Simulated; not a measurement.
# LaCuB3, r2SCAN: a self-consistent calculation at fixed positions

Program: an electronic-structure code (development build), plane waves with its own PAW datasets. The cell is a known structure type with other elements put in, at an estimated volume. It was generated, and needn't be a real material.

## Input

Lengths are in Å, energies in eV and positions fractional. Keys for the starting density, mixing and convergence are left out.

```yaml
crystal:
  lattice:
    - [0.0, 3.756591, 0.0]
    - [3.756591, 0.0, 0.0]
    - [1.878295, 1.878295, -4.581274]
  atoms:
    - { symbol: La, position: [0.1336, 0.1336, 0.7328] }
    - { symbol: Cu, position: [0.5204, 0.5204, 0.9592] }
    - { symbol: B, position: [0.8827, 0.3827, 0.2346] }
    - { symbol: B, position: [0.3827, 0.8827, 0.2346] }
    - { symbol: B, position: [0.7515, 0.7515, 0.497] }
kpoints:
  mp_grid: { grid: [5, 5, 4], shift: [0.5, 0.5, 0.5] }
magnetization:
  spin_polarized: false
scf:
  occupations: { method: fermi_dirac, width: 0.0126 }
  lower_state_search: "off"
hamiltonian:
  pseudopotentials: { kind: paw }
  xc: r2scan
basis:
  ecutwfc: 500
```

## Result

- Free energy: -13363.7773 eV per cell, -2672.7555 eV per atom (its zero depends on the PAW datasets)
- Energy extrapolated to zero smearing: -13363.7765 eV per cell
- Valence electrons: 39
- k-points at the start of the run: 30
- Spin: not polarised

Electrons near each atom are the smooth valence density's integral over a sphere (radii in Å: La 1.40, Cu 1.40, B 1.15). The spheres may overlap, only waves up to 11 Å⁻¹ are summed, and the values aren't ionic charges.

| Atom | Electrons |
|---|---|
| La 1 | 8.33 |
| Cu 2 | 19.16 |
| B 3 | 2.46 |
| B 4 | 2.46 |
| B 5 | 2.57 |

Long-wave Fourier components of the smooth valence density, as its integral over the cell times exp(-iG·r), in electrons:

| h k l | d, Å | Re | Im |
|---|---|---|---|
| 0 0 1 | 4.581 | 13.8 | 6.89 |
| 0 1 0 | 3.476 | -12.0 | -0.10 |
| 0 1 1 | 3.476 | -12.0 | 0.11 |
| 1 0 0 | 3.476 | -12.0 | -0.10 |
| 1 0 1 | 3.476 | -12.0 | 0.11 |
| 1 1 1 | 2.656 | 15.7 | 0.00 |
| 1 -1 0 | 2.656 | 15.7 | 0.00 |
| 0 1 2 | 2.370 | -13.8 | -2.60 |
| 0 1 -1 | 2.370 | -13.8 | 2.60 |
| 1 0 2 | 2.370 | -13.8 | -2.60 |
| 1 0 -1 | 2.370 | -13.8 | 2.60 |
| 1 1 0 | 2.298 | 11.0 | -6.83 |
| 1 1 2 | 2.298 | 11.0 | 6.83 |
| 1 -1 1 | 2.298 | 11.0 | 6.83 |

This state isn't known to be the ground state.
